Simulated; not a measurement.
# Fe2Rb2Se4, r2SCAN: a self-consistent calculation at fixed positions

Program: an electronic-structure code (development build), plane waves with its own PAW datasets. The cell is a known structure type with other elements put in, at an estimated volume. It was generated, and needn't be a real material.

## Input

Lengths are in Å, energies in eV and positions fractional. Keys for the starting density, mixing and convergence are left out.

```yaml
crystal:
  lattice:
    - [3.799829, 6.168888, 0.0]
    - [3.799829, -6.168888, 0.0]
    - [2.143513, 0.0, -5.30538]
  atoms:
    - { symbol: Fe, position: [0.0, 0.0, 0.75] }
    - { symbol: Fe, position: [0.0, 0.0, 0.25] }
    - { symbol: Rb, position: [0.355, 0.645, 0.75] }
    - { symbol: Rb, position: [0.645, 0.355, 0.25] }
    - { symbol: Se, position: [0.312, 0.106, 0.9] }
    - { symbol: Se, position: [0.894, 0.688, 0.6] }
    - { symbol: Se, position: [0.688, 0.894, 0.1] }
    - { symbol: Se, position: [0.106, 0.312, 0.4] }
kpoints:
  mp_grid: { grid: [3, 3, 4], shift: [0.0, 0.0, 0.5] }
magnetization:
  spin_polarized: false
scf:
  occupations: { method: cold, width: 0.0553 }
  lower_state_search: "off"
hamiltonian:
  pseudopotentials: { kind: paw }
  xc: r2scan
basis:
  ecutwfc: 500
```

## Result

- Free energy: -37443.7694 eV per cell, -4680.4712 eV per atom (its zero depends on the PAW datasets)
- Energy extrapolated to zero smearing: -37443.7698 eV per cell
- Valence electrons: 114
- k-points at the start of the run: 12
- Spin: not polarised

Electrons near each atom are the smooth valence density's integral over a sphere (radii in Å: Fe 1.40, Rb 1.40, Se 1.40). The spheres may overlap, only waves up to 11 Å⁻¹ are summed, and the values aren't ionic charges.

| Atom | Electrons |
|---|---|
| Fe 1 | 15.59 |
| Fe 2 | 15.59 |
| Rb 3 | 7.46 |
| Rb 4 | 7.46 |
| Se 5 | 15.00 |
| Se 6 | 15.00 |
| Se 7 | 15.00 |
| Se 8 | 15.00 |

Long-wave Fourier components of the smooth valence density, as its integral over the cell times exp(-iG·r), in electrons:

| h k l | d, Å | Re | Im |
|---|---|---|---|
| 1 -1 0 | 6.169 | 41.5 | 0.00 |
| 0 1 0 | 6.119 | 32.1 | 0.00 |
| 1 0 0 | 6.119 | 32.1 | 0.00 |
| 1 0 1 | 4.868 | -10.8 | 0.00 |
| 0 1 1 | 4.868 | 10.8 | 0.00 |
| 1 -1 1 | 4.022 | 18.0 | 0.00 |
| 1 -1 -1 | 4.022 | -18.0 | 0.00 |
| 1 -2 0 | 3.552 | 29.3 | 0.00 |
| 2 -1 0 | 3.552 | 29.3 | 0.00 |
| 1 1 0 | 3.523 | -6.92 | 0.00 |
| 0 1 -1 | 3.486 | 34.6 | 0.00 |
| 1 0 -1 | 3.486 | -34.6 | 0.00 |
| 2 -1 1 | 3.249 | -23.3 | 0.00 |
| 1 -2 -1 | 3.249 | 23.3 | 0.00 |

This state isn't known to be the ground state.
